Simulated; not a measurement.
# Zn4Se4, PBE: a self-consistent calculation at fixed positions

Program: an electronic-structure code (development build), plane waves with its own PAW datasets. The cell is strained, with displaced atoms. It was generated, and needn't be a real material.

## Input

Lengths are in Å, energies in eV and positions fractional. Keys for the starting density, mixing and convergence are left out.

```yaml
crystal:
  lattice:
    - [6.271671, 3.726482, 0.029934]
    - [-1.912934, 3.41883, 0.074621]
    - [-0.036659, 0.120206, 6.647475]
  atoms:
    - { symbol: Zn, position: [0.177022, 0.48668, 0.009043] }
    - { symbol: Zn, position: [0.671248, 0.023418, 0.008759] }
    - { symbol: Zn, position: [0.319154, 0.984926, 0.507738] }
    - { symbol: Zn, position: [0.827254, 0.496386, 0.502175] }
    - { symbol: Se, position: [0.170216, 0.492334, 0.395913] }
    - { symbol: Se, position: [0.668808, 0.976243, 0.40147] }
    - { symbol: Se, position: [0.315203, 0.999686, 0.869437] }
    - { symbol: Se, position: [0.83328, 0.515065, 0.888478] }
kpoints:
  mp_grid: { grid: [3, 5, 3], shift: [0.0, 0.0, 0.5] }
magnetization:
  spin_polarized: false
scf:
  occupations: { method: fermi_dirac }
  lower_state_search: "off"
hamiltonian:
  pseudopotentials: { kind: paw }
  xc: pbe
basis:
  ecutwfc: 420
```

## Result

- Free energy: -35157.4714 eV per cell, -4394.6839 eV per atom (its zero depends on the PAW datasets)
- Energy extrapolated to zero smearing: -35157.4714 eV per cell
- Valence electrons: 112
- k-points at the start of the run: 23
- Spin: not polarised

Electrons near each atom are the smooth valence density's integral over a sphere (radii in Å: Zn 1.40, Se 1.40). The spheres may overlap, only waves up to 11 Å⁻¹ are summed, and the values aren't ionic charges.

| Atom | Electrons |
|---|---|
| Zn 1 | 11.27 |
| Zn 2 | 11.17 |
| Zn 3 | 11.38 |
| Zn 4 | 11.34 |
| Se 5 | 15.17 |
| Se 6 | 15.16 |
| Se 7 | 15.15 |
| Se 8 | 15.12 |

Long-wave Fourier components of the smooth valence density, as its integral over the cell times exp(-iG·r), in electrons:

| h k l | d, Å | Re | Im |
|---|---|---|---|
| 1 0 0 | 7.293 | 1.54 | -1.24 |
| 0 0 1 | 6.644 | -2.37 | 2.22 |
| 1 0 1 | 4.930 | 2.42 | 0.52 |
| 1 0 -1 | 4.893 | -0.52 | 0.19 |
| 0 1 0 | 3.914 | -0.17 | 0.99 |
| 2 0 0 | 3.646 | -49.2 | -1.59 |
| 1 1 0 | 3.486 | -40.0 | -1.46 |
| 0 1 1 | 3.429 | -1.30 | -1.02 |
| 1 -1 0 | 3.412 | -36.4 | 0.06 |
| 0 0 2 | 3.322 | 43.2 | 42.1 |
| 0 1 -1 | 3.319 | -0.88 | -4.53 |
| 2 0 1 | 3.207 | -24.5 | -1.18 |
| 2 0 -1 | 3.186 | 25.5 | 2.66 |
| 1 1 1 | 3.135 | 27.4 | 2.70 |

This state isn't known to be the ground state.
